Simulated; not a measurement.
# CdAg, r2SCAN: a self-consistent calculation at fixed positions

Program: an electronic-structure code (development build), plane waves with its own PAW datasets. The cell is a known structure type with other elements put in, then strained and with its atoms displaced. It was generated, and needn't be a real material.

## Input

Lengths are in Å, energies in eV and positions fractional. Keys for the starting density, mixing and convergence are left out.

```yaml
crystal:
  lattice:
    - [3.392886, -0.010372, 0.003053]
    - [-0.010372, 3.410085, 0.023003]
    - [0.003053, 0.023003, 3.410176]
  atoms:
    - { symbol: Cd, position: [0.404031, 0.533578, 0.490852] }
    - { symbol: Ag, position: [0.088419, 0.973835, 0.973611] }
kpoints:
  mp_grid: { grid: [5, 5, 5], shift: [0.0, 0.0, 0.5] }
magnetization:
  spin_polarized: false
scf:
  occupations: { method: fermi_dirac }
  lower_state_search: "off"
hamiltonian:
  pseudopotentials: { kind: paw }
  xc: r2scan
basis:
  ecutwfc: 500
```

## Result

- Free energy: -15871.6106 eV per cell, -7935.8053 eV per atom (its zero depends on the PAW datasets)
- Energy extrapolated to zero smearing: -15871.6009 eV per cell
- Valence electrons: 39
- k-points at the start of the run: 63
- Spin: not polarised

Electrons near each atom are the smooth valence density's integral over a sphere (radii in Å: Cd 1.40, Ag 1.40). The spheres may overlap, only waves up to 11 Å⁻¹ are summed, and the values aren't ionic charges.

| Atom | Electrons |
|---|---|
| Cd 1 | 18.89 |
| Ag 2 | 18.20 |

Long-wave Fourier components of the smooth valence density, as its integral over the cell times exp(-iG·r), in electrons:

| h k l | d, Å | Re | Im |
|---|---|---|---|
| 0 0 1 | 3.410 | -0.96 | 1.44 |
| 0 1 0 | 3.410 | -0.66 | 5.32 |
| 1 0 0 | 3.393 | -0.32 | -15.5 |
| 0 1 1 | 2.428 | 21.1 | 1.67 |
| 1 -1 0 | 2.413 | 15.5 | 1.32 |
| 1 0 1 | 2.407 | 18.5 | 2.95 |
| 1 0 -1 | 2.403 | 17.4 | -1.03 |
| 1 1 0 | 2.398 | 19.9 | 0.34 |
| 0 1 -1 | 2.395 | 21.2 | -2.98 |
| 1 -1 -1 | 1.977 | -1.43 | -12.7 |
| 1 1 1 | 1.971 | -0.18 | -5.79 |
| 1 -1 1 | 1.962 | 1.11 | -11.2 |
| 1 1 -1 | 1.952 | -1.61 | -7.22 |
| 0 0 2 | 1.705 | 13.5 | 2.98 |

This state isn't known to be the ground state.
